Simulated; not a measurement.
# Se4Mo2, PBE with spin-orbit coupling: a self-consistent calculation at fixed positions

Program: an electronic-structure code (development build), plane waves with its own PAW datasets. The cell is a known structure type with other elements put in, then strained and with its atoms displaced. It was generated, and needn't be a real material.

## Input

Lengths are in Å, energies in eV and positions fractional. Keys for the starting density, mixing and convergence are left out.

```yaml
crystal:
  lattice:
    - [3.440469, -0.003165, -0.006547]
    - [1.725815, -6.16972, -0.050395]
    - [0.010288, -0.041998, -5.513224]
  atoms:
    - { symbol: Se, position: [0.479605, 0.146179, 0.85285] }
    - { symbol: Se, position: [0.531608, 0.833304, 0.332019] }
    - { symbol: Se, position: [0.238575, 0.423168, 0.248684] }
    - { symbol: Se, position: [0.760451, 0.558835, 0.669412] }
    - { symbol: Mo, position: [0.121276, 0.782156, 0.035704] }
    - { symbol: Mo, position: [0.865507, 0.19278, 0.541849] }
kpoints:
  mp_grid: { grid: [5, 3, 3], shift: [0.0, 0.5, 0.5] }
magnetization:
  noncollinear: true
  spin_orbit: true
scf:
  occupations: { method: fermi_dirac, width: 0.0134 }
hamiltonian:
  pseudopotentials: { kind: paw_fr }
  xc: pbe
basis:
  ecutwfc: 420
```

## Result

- Free energy: -31789.5561 eV per cell, -5298.2593 eV per atom (its zero depends on the PAW datasets)
- Energy extrapolated to zero smearing: -31789.5548 eV per cell
- Valence electrons: 92
- k-points at the start of the run: 23
- Spin: spinor wavefunctions, with every site's spin moment under 0.01 μB

Electrons near each atom are the smooth valence density's integral over a sphere (radii in Å: Se 1.40, Mo 1.40). The spheres may overlap, only waves up to 11 Å⁻¹ are summed, and the values aren't ionic charges.

| Atom | Electrons |
|---|---|
| Se 1 | 15.28 |
| Se 2 | 15.37 |
| Se 3 | 15.07 |
| Se 4 | 15.12 |
| Mo 5 | 12.69 |
| Mo 6 | 12.79 |

Long-wave Fourier components of the smooth valence density, as its integral over the cell times exp(-iG·r), in electrons:

| h k l | d, Å | Re | Im |
|---|---|---|---|
| 0 1 0 | 6.168 | -3.67 | 0.04 |
| 0 0 1 | 5.513 | -5.00 | -2.33 |
| 0 1 1 | 4.142 | 18.3 | 6.69 |
| 0 1 -1 | 4.079 | -6.62 | 2.63 |
| 1 1 0 | 3.316 | -11.7 | 0.71 |
| 1 0 0 | 3.312 | -9.43 | 1.30 |
| 0 2 0 | 3.084 | -7.29 | -1.53 |
| 1 1 1 | 2.851 | 6.33 | 21.8 |
| 1 0 -1 | 2.840 | 18.3 | -17.7 |
| 1 0 1 | 2.839 | -20.3 | -16.6 |
| 1 1 -1 | 2.832 | -5.63 | 17.3 |
| 0 0 2 | 2.756 | -11.6 | 2.87 |
| 0 2 1 | 2.709 | 27.8 | 3.22 |
| 0 2 -1 | 2.674 | -35.0 | -3.11 |

This state isn't known to be the ground state.
